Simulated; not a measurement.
# Ni5B4C4Y4, a composed functional: a self-consistent calculation at fixed positions

Program: an electronic-structure code (development build), plane waves with its own PAW datasets. The system is an isolated atom, molecule or cluster in a periodic box.

## Input

Lengths are in Å, energies in eV and positions fractional. Keys for the starting density, mixing and convergence are left out.

```yaml
crystal:
  lattice:
    - [16.910191, 0.0, 0.0]
    - [0.0, 16.910191, 0.0]
    - [0.0, 0.0, 16.910191]
  atoms:
    - { symbol: Ni, position: [0.399517454, 0.399517454, 0.5], spin: 2 }
    - { symbol: B, position: [0.5, 0.399517454, 0.433319589] }
    - { symbol: C, position: [0.5, 0.399517454, 0.351362775] }
    - { symbol: Ni, position: [0.600482546, 0.399517454, 0.5], spin: 2 }
    - { symbol: Ni, position: [0.399517454, 0.600482546, 0.5], spin: 2 }
    - { symbol: Ni, position: [0.5, 0.5, 0.5], spin: 2 }
    - { symbol: B, position: [0.5, 0.600482546, 0.433319589] }
    - { symbol: B, position: [0.399517454, 0.5, 0.562626011] }
    - { symbol: C, position: [0.5, 0.600482546, 0.351362775] }
    - { symbol: C, position: [0.399517454, 0.5, 0.646320425] }
    - { symbol: "Y", position: [0.399517454, 0.5, 0.355779175] }
    - { symbol: Ni, position: [0.600482546, 0.600482546, 0.5], spin: 2 }
    - { symbol: B, position: [0.600482546, 0.5, 0.562626011] }
    - { symbol: "Y", position: [0.5, 0.399517454, 0.646320425] }
    - { symbol: C, position: [0.600482546, 0.5, 0.646320425] }
    - { symbol: "Y", position: [0.600482546, 0.5, 0.355779175] }
    - { symbol: "Y", position: [0.5, 0.600482546, 0.646320425] }
kpoints:
  mp_grid: { grid: [1, 1, 1], shift: [0.0, 0.0, 0.0] }
magnetization:
  spin_polarized: true
scf:
  occupations: { method: cold, width: 0.0387 }
hamiltonian:
  pseudopotentials: { kind: paw }
  xc:
    exchange: { pbe: { weight: 1.0, kappa: 1.158, mu: 0.1365 } }
    correlation: pbe
basis:
  ecutwfc: 420
```

## Result

- Free energy: -45808.3104 eV per cell, -2694.6065 eV per atom (its zero depends on the PAW datasets)
- Energy extrapolated to zero smearing: -45808.3104 eV per cell
- Valence electrons: 162
- k-points at the start of the run: 1
- Spin: collinear
- Total spin moment of the cell: about 2.0 μB

Electrons near each atom are the smooth valence density's integral over a sphere (radii in Å: Ni 1.38, B 1.15, C 1.06, Y 1.40). The spheres may overlap, only waves up to 11 Å⁻¹ are summed, and the values aren't ionic charges. The spin moments are the program's own, from other spheres that don't overlap.

| Atom | Electrons | Spin moment, μB |
|---|---|---|
| Ni 1 | 17.62 | 0.05 |
| B 2 | 3.52 | 0.00 |
| C 3 | 3.88 | 0.00 |
| Ni 4 | 17.62 | 0.05 |
| Ni 5 | 17.62 | 0.05 |
| Ni 6 | 18.48 | 0.25 |
| B 7 | 3.52 | 0.00 |
| B 8 | 3.51 | 0.00 |
| C 9 | 3.88 | 0.00 |
| C 10 | 3.84 | 0.00 |
| Y 11 | 8.92 | 0.04 |
| Ni 12 | 17.62 | 0.05 |
| B 13 | 3.51 | 0.00 |
| Y 14 | 8.92 | 0.04 |
| C 15 | 3.84 | 0.00 |
| Y 16 | 8.92 | 0.04 |
| Y 17 | 8.92 | 0.04 |

Long-wave Fourier components of the smooth valence density, as its integral over the cell times exp(-iG·r), in electrons:

| h k l | d, Å | Re | Im |
|---|---|---|---|
| 0 0 1 | 16.910 | -136 | -0.05 |
| 0 1 0 | 16.910 | -139 | 0.00 |
| 1 0 0 | 16.910 | -139 | 0.00 |
| 0 1 1 | 11.957 | 116 | 1.06 |
| 0 1 -1 | 11.957 | 116 | -1.06 |
| 1 0 1 | 11.957 | 116 | -0.97 |
| 1 0 -1 | 11.957 | 116 | 0.97 |
| 1 1 0 | 11.957 | 119 | 0.00 |
| 1 -1 0 | 11.957 | 119 | 0.00 |
| 1 1 1 | 9.763 | -98.8 | -0.05 |
| 1 1 -1 | 9.763 | -98.8 | 0.05 |
| 1 -1 1 | 9.763 | -98.8 | -0.05 |
| 1 -1 -1 | 9.763 | -98.8 | 0.05 |
| 0 0 2 | 8.455 | 80.4 | 0.24 |

This state isn't known to be the ground state.
